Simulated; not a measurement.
# F3Mo, a composed functional: a self-consistent calculation at fixed positions

Program: an electronic-structure code (development build), plane waves with its own PAW datasets. The cell matches entry 2311072 of the Crystallography Open Database, at 1.049 times its volume per atom.

## Input

Lengths are in Å, energies in eV and positions fractional. Keys for the starting density, mixing and convergence are left out.

```yaml
crystal:
  lattice:
    - [3.961665, 0.0, 0.0]
    - [0.0, 3.961665, 0.0]
    - [0.0, 0.0, 3.961665]
  atoms:
    - { symbol: F, position: [0.5, 0.0, 0.0] }
    - { symbol: F, position: [0.0, 0.5, 0.0] }
    - { symbol: F, position: [0.0, 0.0, 0.5] }
    - { symbol: Mo, position: [0.0, 0.0, 0.0], spin: 2.0 }
kpoints:
  mp_grid: { grid: [3, 3, 3], shift: [0, 0, 0] }
magnetization:
  spin_polarized: true
scf:
  occupations: { method: fermi_dirac, width: 0.0303 }
hamiltonian:
  pseudopotentials: { kind: paw }
  xc: { exchange: pbesol, correlation: pbesol, exx: { coeff: 0.347 } }
basis:
  ecutwfc: 420
```

## Result

The hybrid ran on the mesh above. Its free energy and density were then corrected to a 5×5×5 mesh, by adding the change that a PBEsol run showed between the two meshes.

- Free energy: -7334.9087 eV per cell, -1833.7272 eV per atom (its zero depends on the PAW datasets)
- Valence electrons: 35
- k-points at the start of the run: 4
- Spin: collinear
- Total spin moment of the cell: about 2.8 μB

Electrons near each atom are the smooth valence density's integral over a sphere (radii in Å: F 0.96, Mo 1.40). The spheres may overlap, only waves up to 11 Å⁻¹ are summed, and the values aren't ionic charges. The spin moments are the program's own, from other spheres that don't overlap.

| Atom | Electrons | Spin moment, μB |
|---|---|---|
| F 1 | 6.85 | 0.08 |
| F 2 | 6.85 | 0.08 |
| F 3 | 6.85 | 0.08 |
| Mo 4 | 13.09 | 1.65 |

Long-wave Fourier components of the smooth valence density, as the integral over the cell of the density times exp(-iG·r), in electrons:

| h k l | d, Å | Re | Im |
|---|---|---|---|
| 0 0 1 | 3.962 | 15.6 | 0.00 |
| 0 1 0 | 3.962 | 15.6 | 0.00 |
| 1 0 0 | 3.962 | 15.6 | 0.00 |
| 0 1 1 | 2.801 | 1.81 | 0.00 |
| 0 1 -1 | 2.801 | 1.81 | 0.00 |
| 1 0 1 | 2.801 | 1.81 | 0.00 |
| 1 0 -1 | 2.801 | 1.81 | 0.00 |
| 1 1 0 | 2.801 | 1.81 | 0.00 |
| 1 -1 0 | 2.801 | 1.81 | 0.00 |
| 1 1 1 | 2.287 | -8.14 | 0.00 |
| 1 1 -1 | 2.287 | -8.14 | 0.00 |
| 1 -1 1 | 2.287 | -8.14 | 0.00 |
| 1 -1 -1 | 2.287 | -8.14 | 0.00 |
| 0 0 2 | 1.981 | 16.3 | 0.00 |

This state isn't known to be the ground state. The atoms' spin moments are those before the correction to the finer mesh.
